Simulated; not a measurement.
# Bi2Cl4Cu2S2, PBE: a self-consistent calculation at fixed positions

Program: an electronic-structure code (development build), plane waves with its own PAW datasets. The cell is strained, with displaced atoms. It was generated, and needn't be a real material.

## Input

Lengths are in Å, energies in eV and positions fractional. Keys for the starting density, mixing and convergence are left out.

```yaml
crystal:
  lattice:
    - [4.047339, -0.063426, -0.007013]
    - [2.125831, -6.409278, 0.055688]
    - [0.015191, 0.079602, -8.556441]
  atoms:
    - { symbol: Bi, position: [0.306614, 0.380299, 0.739662] }
    - { symbol: Bi, position: [0.693464, 0.60999, 0.244021] }
    - { symbol: Cl, position: [0.32223, 0.318102, 0.42551] }
    - { symbol: Cl, position: [0.664398, 0.690906, 0.953096] }
    - { symbol: Cl, position: [0.680705, 0.684063, 0.571944] }
    - { symbol: Cl, position: [0.334879, 0.291497, 0.066899] }
    - { symbol: Cu, position: [0.01439, 0.984169, 0.481339] }
    - { symbol: Cu, position: [0.001649, 0.039081, 0.991605] }
    - { symbol: S, position: [0.940502, 0.130156, 0.749757] }
    - { symbol: S, position: [0.048223, 0.877092, 0.244967] }
kpoints:
  mp_grid: { grid: [5, 3, 2], shift: [0.5, 0.5, 0.0] }
magnetization:
  spin_polarized: false
scf:
  occupations: { method: fermi_dirac }
  lower_state_search: "off"
hamiltonian:
  pseudopotentials: { kind: paw }
  xc: pbe
basis:
  ecutwfc: 420
```

## Result

- Free energy: -44170.7391 eV per cell, -4417.0739 eV per atom (its zero depends on the PAW datasets)
- Energy extrapolated to zero smearing: -44170.7374 eV per cell
- Valence electrons: 108
- k-points at the start of the run: 16
- Spin: not polarised

Electrons near each atom are the smooth valence density's integral over a sphere (radii in Å: Bi 1.40, Cl 1.28, Cu 1.40, S 1.32). The spheres may overlap, only waves up to 11 Å⁻¹ are summed, and the values aren't ionic charges.

| Atom | Electrons |
|---|---|
| Bi 1 | 12.65 |
| Bi 2 | 12.65 |
| Cl 3 | 6.20 |
| Cl 4 | 6.23 |
| Cl 5 | 6.19 |
| Cl 6 | 6.20 |
| Cu 7 | 18.42 |
| Cu 8 | 18.45 |
| S 9 | 5.48 |
| S 10 | 5.47 |

Long-wave Fourier components of the smooth valence density, as its integral over the cell times exp(-iG·r), in electrons:

| h k l | d, Å | Re | Im |
|---|---|---|---|
| 0 0 1 | 8.555 | 0.38 | -2.05 |
| 0 1 0 | 6.374 | 14.4 | -3.41 |
| 0 1 -1 | 5.158 | -13.0 | -4.24 |
| 0 1 1 | 5.066 | 14.5 | -5.71 |
| 0 0 2 | 4.278 | 17.3 | 2.37 |
| 1 1 0 | 3.892 | 19.0 | -4.31 |
| 1 0 0 | 3.821 | 23.3 | -1.30 |
| 0 1 -2 | 3.583 | 34.2 | -7.47 |
| 1 1 -1 | 3.545 | 8.16 | -4.34 |
| 1 1 1 | 3.540 | -9.15 | -6.41 |
| 0 1 2 | 3.522 | 35.5 | 5.25 |
| 1 0 1 | 3.501 | 8.15 | 1.39 |
| 1 0 -1 | 3.477 | -9.01 | 2.88 |
| 0 2 0 | 3.187 | 18.6 | -4.57 |

This state isn't known to be the ground state.
